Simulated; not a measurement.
# MgSb, a composed functional: a self-consistent calculation at fixed positions

Program: an electronic-structure code (development build), plane waves with its own PAW datasets. The cell is a known structure type with other elements put in, at an estimated volume. It was generated, and needn't be a real material.

## Input

Lengths are in Å, energies in eV and positions fractional. Keys for the starting density, mixing and convergence are left out.

```yaml
crystal:
  lattice:
    - [0.0, 3.008006, 3.008006]
    - [3.008006, 0.0, 3.008006]
    - [3.008006, 3.008006, 0.0]
  atoms:
    - { symbol: Mg, position: [0.0, 0.0, 0.0] }
    - { symbol: Sb, position: [0.5, 0.5, 0.5] }
kpoints:
  mp_grid: { grid: [3, 3, 3], shift: [0, 0, 0] }
magnetization:
  spin_polarized: false
scf:
  occupations: { method: methfessel_paxton, width: 0.0731 }
hamiltonian:
  pseudopotentials: { kind: paw }
  xc:
    exchange: pbe
    correlation: pbe
    exx: { coeff: 0.346, omega: 0.313 }
basis:
  ecutwfc: 420
```

## Result

The hybrid ran on the mesh above. Its free energy and density were then corrected to a 5×5×5 mesh, by adding the change that a PBE run showed between the two meshes.

- Free energy: -8414.8630 eV per cell, -4207.4315 eV per atom (its zero depends on the PAW datasets)
- Valence electrons: 25
- k-points at the start of the run: 4
- Spin: not polarised

Electrons near each atom are the smooth valence density's integral over a sphere (radii in Å: Mg 1.40, Sb 1.40). The spheres may overlap, only waves up to 11 Å⁻¹ are summed, and the values aren't ionic charges.

| Atom | Electrons |
|---|---|
| Mg 1 | 8.80 |
| Sb 2 | 13.08 |

Long-wave Fourier components of the smooth valence density, as its integral over the cell times exp(-iG·r), in electrons:

| h k l | d, Å | Re | Im |
|---|---|---|---|
| 0 0 1 | 3.473 | -2.46 | 0.00 |
| 0 1 0 | 3.473 | -2.46 | 0.00 |
| 1 0 0 | 3.473 | -2.46 | 0.00 |
| 1 1 1 | 3.473 | -2.46 | 0.00 |
| 0 1 1 | 3.008 | 15.9 | 0.00 |
| 1 0 1 | 3.008 | 15.9 | 0.00 |
| 1 1 0 | 3.008 | 15.9 | 0.00 |
| 0 1 -1 | 2.127 | 12.2 | 0.00 |
| 1 0 -1 | 2.127 | 12.2 | 0.00 |
| 1 1 2 | 2.127 | 12.2 | 0.00 |
| 1 2 1 | 2.127 | 12.2 | 0.00 |
| 1 -1 0 | 2.127 | 12.2 | 0.00 |
| 2 1 1 | 2.127 | 12.2 | 0.00 |
| 0 1 2 | 1.814 | 0.26 | 0.00 |

This state isn't known to be the ground state.
